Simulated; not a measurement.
# Pt3SiCe, r2SCAN: a self-consistent calculation at fixed positions

Program: an electronic-structure code (development build), plane waves with its own PAW datasets. The cell is a known structure type with other elements put in, then strained and with its atoms displaced. It was generated, and needn't be a real material.

## Input

Lengths are in Å, energies in eV and positions fractional. Keys for the starting density, mixing and convergence are left out.

```yaml
crystal:
  lattice:
    - [4.030526, 0.002422, -0.00442]
    - [0.002422, 4.027826, -0.003583]
    - [-0.005603, -0.004542, 5.10945]
  atoms:
    - { symbol: Pt, position: [0.476638, 0.466856, 0.16537] }
    - { symbol: Si, position: [0.500368, 0.507301, 0.686298] }
    - { symbol: Pt, position: [0.014238, 0.53998, 0.512047] }
    - { symbol: Pt, position: [0.543724, 0.005661, 0.518226] }
    - { symbol: Ce, position: [0.976703, 0.000674, 0.998291] }
kpoints:
  mp_grid: { grid: [5, 5, 4], shift: [0.5, 0.0, 0.5] }
magnetization:
  spin_polarized: false
scf:
  occupations: { method: fermi_dirac }
  lower_state_search: standard
hamiltonian:
  pseudopotentials: { kind: paw }
  xc: r2scan
basis:
  ecutwfc: 500
```

## Result

- Free energy: -44843.0910 eV per cell, -8968.6182 eV per atom (its zero depends on the PAW datasets)
- Energy extrapolated to zero smearing: -44843.0036 eV per cell
- Valence electrons: 70
- k-points at the start of the run: 50
- Spin: not polarised

Electrons near each atom are the smooth valence density's integral over a sphere (radii in Å: Pt 1.40, Si 1.40, Ce 1.40). The spheres may overlap, only waves up to 11 Å⁻¹ are summed, and the values aren't ionic charges.

| Atom | Electrons |
|---|---|
| Pt 1 | 17.39 |
| Si 2 | 5.11 |
| Pt 3 | 17.54 |
| Pt 4 | 17.56 |
| Ce 5 | 9.37 |

Long-wave Fourier components of the smooth valence density, as its integral over the cell times exp(-iG·r), in electrons:

| h k l | d, Å | Re | Im |
|---|---|---|---|
| 0 0 1 | 5.109 | -14.9 | -7.52 |
| 1 0 0 | 4.030 | -8.18 | 1.48 |
| 0 1 0 | 4.028 | -7.98 | 0.14 |
| 1 0 -1 | 3.168 | 0.87 | -10.4 |
| 0 1 -1 | 3.166 | 1.65 | -12.7 |
| 1 0 1 | 3.161 | -2.61 | 6.04 |
| 0 1 1 | 3.160 | -2.91 | 5.29 |
| 1 1 0 | 2.851 | -4.93 | 10.8 |
| 1 -1 0 | 2.847 | -4.98 | 0.83 |
| 0 0 2 | 2.555 | 16.4 | -12.1 |
| 1 1 -1 | 2.493 | 21.7 | 4.66 |
| 1 -1 -1 | 2.487 | 25.2 | 8.28 |
| 1 -1 1 | 2.487 | 23.9 | -9.29 |
| 1 1 1 | 2.486 | 25.8 | -11.9 |

This state isn't known to be the ground state.
